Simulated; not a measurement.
# Ir2O4, PBE: a self-consistent calculation at fixed positions

Program: an electronic-structure code (development build), plane waves with its own PAW datasets. The cell is a known structure type with other elements put in, at an estimated volume. It was generated, and needn't be a real material.

## Input

Lengths are in Å, energies in eV and positions fractional. Keys for the starting density, mixing and convergence are left out.

```yaml
crystal:
  lattice:
    - [4.534789, 0.0, 0.0]
    - [0.0, 4.534789, 0.0]
    - [0.0, 0.0, 3.126195]
  atoms:
    - { symbol: Ir, position: [0.0, 0.0, 0.0], spin: 1, spin_axis: [-0.58446, -0.1958, 0.78745] }
    - { symbol: Ir, position: [0.5, 0.5, 0.5], spin: 1, spin_axis: [-0.41103, -0.45771, -0.78839] }
    - { symbol: O, position: [0.31, 0.31, 0.0] }
    - { symbol: O, position: [0.19, 0.81, 0.5] }
    - { symbol: O, position: [0.69, 0.69, 0.0] }
    - { symbol: O, position: [0.81, 0.19, 0.5] }
kpoints:
  mp_grid: { grid: [4, 4, 6], shift: [0.5, 0.5, 0.0] }
magnetization:
  noncollinear: true
  spin_orbit: false
scf:
  occupations: { method: fermi_dirac }
hamiltonian:
  pseudopotentials: { kind: paw }
  xc: pbe
basis:
  ecutwfc: 420
```

## Result

- Free energy: -26135.2382 eV per cell, -4355.8730 eV per atom (its zero depends on the PAW datasets)
- Energy extrapolated to zero smearing: -26135.1842 eV per cell
- Valence electrons: 58
- k-points at the start of the run: 12
- Spin: spinor wavefunctions, with every site's spin moment under 0.01 μB

Electrons near each atom are the smooth valence density's integral over a sphere (radii in Å: Ir 1.40, O 0.95). The spheres may overlap, only waves up to 11 Å⁻¹ are summed, and the values aren't ionic charges.

| Atom | Electrons |
|---|---|
| Ir 1 | 16.59 |
| Ir 2 | 16.59 |
| O 3 | 5.77 |
| O 4 | 5.77 |
| O 5 | 5.77 |
| O 6 | 5.77 |

Long-wave Fourier components of the smooth valence density, as its integral over the cell times exp(-iG·r), in electrons:

| h k l | d, Å | Re | Im |
|---|---|---|---|
| 1 1 0 | 3.207 | 23.1 | 0.00 |
| 1 -1 0 | 3.207 | 23.1 | 0.00 |
| 0 1 1 | 2.574 | 10.9 | 0.00 |
| 0 1 -1 | 2.574 | 10.9 | 0.00 |
| 1 0 1 | 2.574 | 10.9 | 0.00 |
| 1 0 -1 | 2.574 | 10.9 | 0.00 |
| 0 2 0 | 2.267 | 3.98 | 0.00 |
| 2 0 0 | 2.267 | 3.98 | 0.00 |
| 1 1 1 | 2.238 | -11.8 | 0.00 |
| 1 1 -1 | 2.238 | -11.8 | 0.00 |
| 1 -1 1 | 2.238 | 11.8 | 0.00 |
| 1 -1 -1 | 2.238 | 11.8 | 0.00 |
| 1 2 0 | 2.028 | 7.84 | 0.00 |
| 1 -2 0 | 2.028 | -7.84 | 0.00 |

This state isn't known to be the ground state.
